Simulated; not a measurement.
# Se4Ge2, r2SCAN: a self-consistent calculation at fixed positions

Program: an electronic-structure code (development build), plane waves with its own PAW datasets. The cell is a slab in vacuum. It was generated, and needn't be a real material.

## Input

Lengths are in Å, energies in eV and positions fractional. Keys for the starting density, mixing and convergence are left out.

```yaml
crystal:
  lattice:
    - [6.092094, 0.0, 0.0]
    - [2.574061, 5.028878, 0.0]
    - [0.0, 0.0, 14.304213]
  atoms:
    - { symbol: Se, position: [0.724252, 0.148776, 0.300524] }
    - { symbol: Se, position: [0.059081, 0.485694, 0.226729] }
    - { symbol: Se, position: [0.470598, 0.77771, 0.136239] }
    - { symbol: Se, position: [0.817447, 0.07405, 0.041702] }
    - { symbol: Ge, position: [0.760663, 0.893641, 0.168102] }
    - { symbol: Ge, position: [0.417011, 0.541375, 0.264075] }
kpoints:
  mp_grid: { grid: [4, 4, 1], shift: [0.0, 0.5, 0.0] }
magnetization:
  spin_polarized: false
scf:
  occupations: { method: fermi_dirac, width: 0.0942 }
  lower_state_search: "off"
hamiltonian:
  pseudopotentials: { kind: paw }
  xc: r2scan
basis:
  ecutwfc: 500
```

## Result

- Free energy: -30517.4396 eV per cell, -5086.2399 eV per atom (its zero depends on the PAW datasets)
- Energy extrapolated to zero smearing: -30517.3940 eV per cell
- Valence electrons: 92
- k-points at the start of the run: 8
- Spin: not polarised

Electrons near each atom are the smooth valence density's integral over a sphere (radii in Å: Se 1.40, Ge 1.40). The spheres may overlap, only waves up to 11 Å⁻¹ are summed, and the values aren't ionic charges.

| Atom | Electrons |
|---|---|
| Se 1 | 15.17 |
| Se 2 | 15.01 |
| Se 3 | 15.10 |
| Se 4 | 15.01 |
| Ge 5 | 13.53 |
| Ge 6 | 13.04 |

Long-wave Fourier components of the smooth valence density, as its integral over the cell times exp(-iG·r), in electrons:

| h k l | d, Å | Re | Im |
|---|---|---|---|
| 0 0 1 | 14.304 | 28.4 | -71.8 |
| 0 0 2 | 7.152 | -34.4 | -26.3 |
| 1 0 0 | 5.423 | -6.80 | 25.0 |
| 1 0 1 | 5.071 | 14.2 | 19.5 |
| 1 0 -1 | 5.071 | -13.3 | 4.17 |
| 0 1 0 | 5.029 | 7.07 | 5.33 |
| 1 1 0 | 4.992 | 11.9 | 21.5 |
| 0 0 3 | 4.768 | -5.05 | 14.7 |
| 0 1 1 | 4.744 | 20.3 | 13.3 |
| 0 1 -1 | 4.744 | 8.11 | 5.35 |
| 1 1 1 | 4.713 | 17.4 | -2.97 |
| 1 1 -1 | 4.713 | -15.0 | 5.85 |
| 1 0 2 | 4.321 | 11.0 | 7.37 |
| 1 0 -2 | 4.321 | 0.52 | 1.68 |

This state isn't known to be the ground state.
